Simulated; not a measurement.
# PdCs2I6, a composed functional: a self-consistent calculation at fixed positions

Program: an electronic-structure code (development build), plane waves with its own PAW datasets. The cell is strained, with displaced atoms. It was generated, and needn't be a real material.

## Input

Lengths are in Å, energies in eV and positions fractional. Keys for the starting density, mixing and convergence are left out.

```yaml
crystal:
  lattice:
    - [-4.510542, 4.319667, 4.617829]
    - [4.455563, -4.277798, 4.523633]
    - [4.620117, 4.387373, -4.577107]
  atoms:
    - { symbol: Pd, position: [0.002622, 0.993274, 0.985197] }
    - { symbol: Cs, position: [0.74383, 0.262289, 0.476052] }
    - { symbol: Cs, position: [0.273612, 0.719267, 0.505344] }
    - { symbol: I, position: [0.810366, 0.815399, 0.595005] }
    - { symbol: I, position: [0.773017, 0.17513, 0.977947] }
    - { symbol: I, position: [0.195251, 0.202423, 0.428703] }
    - { symbol: I, position: [0.205101, 0.799775, 0.017629] }
    - { symbol: I, position: [0.662625, 0.671199, 0.991427] }
    - { symbol: I, position: [0.344425, 0.355366, 0.997572] }
kpoints:
  mp_grid: { grid: [3, 3, 3], shift: [0.5, 0.5, 0.5] }
magnetization:
  spin_polarized: false
scf:
  occupations: { method: cold, width: 0.0333 }
  lower_state_search: "off"
hamiltonian:
  pseudopotentials: { kind: paw }
  xc: { exchange: slater, correlation: lyp }
basis:
  ecutwfc: 420
```

## Result

- Free energy: -61416.2059 eV per cell, -6824.0229 eV per atom (its zero depends on the PAW datasets)
- Energy extrapolated to zero smearing: -61416.2059 eV per cell
- Valence electrons: 138
- k-points at the start of the run: 14
- Spin: not polarised

Electrons near each atom are the smooth valence density's integral over a sphere (radii in Å: Pd 1.40, Cs 1.40, I 1.40). The spheres may overlap, only waves up to 11 Å⁻¹ are summed, and the values aren't ionic charges.

| Atom | Electrons |
|---|---|
| Pd 1 | 17.44 |
| Cs 2 | 6.64 |
| Cs 3 | 6.64 |
| I 4 | 15.12 |
| I 5 | 15.09 |
| I 6 | 15.04 |
| I 7 | 15.13 |
| I 8 | 14.96 |
| I 9 | 14.96 |

Long-wave Fourier components of the smooth valence density, as its integral over the cell times exp(-iG·r), in electrons:

| h k l | d, Å | Re | Im |
|---|---|---|---|
| 1 0 -1 | 6.479 | 15.2 | -0.02 |
| 0 1 0 | 6.401 | 19.8 | 2.22 |
| 0 0 1 | 6.361 | 36.1 | 4.07 |
| 1 0 0 | 6.334 | 15.6 | 0.38 |
| 0 1 -1 | 6.274 | 16.2 | 1.66 |
| 1 -1 0 | 6.205 | 37.8 | 3.70 |
| 1 1 -1 | 4.570 | 45.0 | 4.73 |
| 1 -1 -1 | 4.537 | 8.33 | -5.40 |
| 1 -1 1 | 4.352 | 4.13 | 3.13 |
| 1 0 -2 | 3.723 | -2.46 | -3.30 |
| 1 1 -2 | 3.714 | 12.0 | -0.14 |
| 1 1 0 | 3.709 | 17.3 | 6.12 |
| 2 0 -1 | 3.707 | 14.3 | -3.84 |
| 0 1 1 | 3.705 | -6.19 | 5.96 |

This state isn't known to be the ground state.
